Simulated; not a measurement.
# Cd2Ge2Eu, PBE: a self-consistent calculation at fixed positions

Program: an electronic-structure code (development build), plane waves with its own PAW datasets. The cell is a known structure type with other elements put in, then strained and with its atoms displaced. It was generated, and needn't be a real material.

## Input

Lengths are in Å, energies in eV and positions fractional. Keys for the starting density, mixing and convergence are left out.

```yaml
crystal:
  lattice:
    - [-0.002325, 4.67642, -0.005268]
    - [4.676049, -0.002325, 0.003934]
    - [2.331897, 2.343696, -5.910335]
  atoms:
    - { symbol: Cd, position: [0.831679, 0.246094, 0.46122] }
    - { symbol: Cd, position: [0.162589, 0.786854, 0.510368] }
    - { symbol: Ge, position: [0.378185, 0.446674, 0.217174] }
    - { symbol: Ge, position: [0.606762, 0.66166, 0.771536] }
    - { symbol: Eu, position: [0.032608, 0.051706, 0.988865] }
kpoints:
  mp_grid: { grid: [4, 4, 3], shift: [0.5, 0.5, 0.5] }
magnetization:
  spin_polarized: false
scf:
  occupations: { method: fermi_dirac }
  lower_state_search: "off"
hamiltonian:
  pseudopotentials: { kind: paw }
  xc: pbe
basis:
  ecutwfc: 420
```

## Result

- Free energy: -33859.0816 eV per cell, -6771.8163 eV per atom (its zero depends on the PAW datasets)
- Energy extrapolated to zero smearing: -33858.6019 eV per cell
- Valence electrons: 85
- k-points at the start of the run: 24
- Spin: not polarised

Electrons near each atom are the smooth valence density's integral over a sphere (radii in Å: Cd 1.40, Ge 1.40, Eu 1.40). The spheres may overlap, only waves up to 11 Å⁻¹ are summed, and the values aren't ionic charges.

| Atom | Electrons |
|---|---|
| Cd 1 | 18.86 |
| Cd 2 | 18.83 |
| Ge 3 | 12.88 |
| Ge 4 | 12.87 |
| Eu 5 | 14.63 |

Long-wave Fourier components of the smooth valence density, as its integral over the cell times exp(-iG·r), in electrons:

| h k l | d, Å | Re | Im |
|---|---|---|---|
| 0 0 1 | 5.910 | -16.6 | -1.99 |
| 1 0 1 | 4.352 | -17.4 | -4.46 |
| 0 1 0 | 4.351 | -1.03 | 1.60 |
| 0 1 1 | 4.346 | -13.5 | 2.15 |
| 1 0 0 | 4.345 | 11.3 | -3.07 |
| 1 -1 0 | 3.308 | 6.72 | 6.18 |
| 1 1 1 | 3.305 | 1.28 | -9.93 |
| 1 0 2 | 3.016 | 24.9 | 1.64 |
| 0 1 -1 | 3.015 | 18.4 | -7.30 |
| 0 1 2 | 3.010 | 30.7 | -3.62 |
| 1 0 -1 | 3.010 | 2.39 | -1.29 |
| 0 0 2 | 2.955 | 16.3 | 4.55 |
| 1 -1 1 | 2.890 | 35.2 | 8.18 |
| 1 1 2 | 2.885 | 37.5 | -1.78 |

This state isn't known to be the ground state.
